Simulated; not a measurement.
# F5MgPd, a composed functional: a self-consistent calculation at fixed positions

Program: an electronic-structure code (development build), plane waves with its own PAW datasets. The cell is a crystal's, with a point defect. It was generated, and needn't be a real material.

## Input

Lengths are in Å, energies in eV and positions fractional. Keys for the starting density, mixing and convergence are left out.

```yaml
crystal:
  lattice:
    - [2.484771, 4.23614, 0.019811]
    - [-2.431056, 4.205127, 0.010338]
    - [-0.009358, -2.79805, 4.392189]
  atoms:
    - { symbol: F, position: [0.952407, 0.179689, 0.725834] }
    - { symbol: F, position: [0.594703, 0.901537, 0.766604] }
    - { symbol: F, position: [0.754418, 0.350681, 0.197598] }
    - { symbol: F, position: [0.041151, 0.779847, 0.208498] }
    - { symbol: F, position: [0.352642, 0.129246, 0.256113] }
    - { symbol: Mg, position: [0.523078, 0.544822, 0.529994] }
    - { symbol: Pd, position: [0.015156, 0.018405, 0.035955] }
kpoints:
  mp_grid: { grid: [5, 5, 4], shift: [0.0, 0.0, 0.5] }
magnetization:
  spin_polarized: false
scf:
  occupations: { method: fermi_dirac, width: 0.0171 }
  lower_state_search: "off"
hamiltonian:
  pseudopotentials: { kind: paw }
  xc: { exchange: b88, correlation: lda }
basis:
  ecutwfc: 420
```

## Result

- Free energy: -13071.4086 eV per cell, -1867.3441 eV per atom (its zero depends on the PAW datasets)
- Energy extrapolated to zero smearing: -13071.4051 eV per cell
- Valence electrons: 63
- k-points at the start of the run: 50
- Spin: not polarised

Electrons near each atom are the smooth valence density's integral over a sphere (radii in Å: F 0.96, Mg 1.40, Pd 1.40). The spheres may overlap, only waves up to 11 Å⁻¹ are summed, and the values aren't ionic charges.

| Atom | Electrons |
|---|---|
| F 1 | 6.75 |
| F 2 | 6.81 |
| F 3 | 7.04 |
| F 4 | 6.90 |
| F 5 | 6.89 |
| Mg 6 | 9.76 |
| Pd 7 | 19.73 |

Long-wave Fourier components of the smooth valence density, as its integral over the cell times exp(-iG·r), in electrons:

| h k l | d, Å | Re | Im |
|---|---|---|---|
| 0 0 1 | 4.402 | 9.05 | -7.43 |
| 1 0 0 | 4.072 | 9.08 | 4.86 |
| 0 1 0 | 4.024 | 15.5 | -4.74 |
| 1 1 -1 | 4.012 | 1.44 | 6.11 |
| 1 0 -1 | 3.575 | 26.1 | 5.04 |
| 1 1 0 | 3.568 | 18.6 | -9.32 |
| 0 1 -1 | 3.558 | 20.5 | -3.56 |
| 1 0 1 | 2.621 | 11.4 | -5.16 |
| 0 1 1 | 2.602 | 13.4 | -0.47 |
| 1 1 -2 | 2.591 | 18.8 | 10.8 |
| 1 -1 0 | 2.458 | 11.5 | -2.03 |
| 2 1 -1 | 2.455 | 0.89 | -1.00 |
| 1 2 -1 | 2.429 | 0.70 | -9.83 |
| 1 1 1 | 2.246 | 7.96 | -1.71 |

This state isn't known to be the ground state.
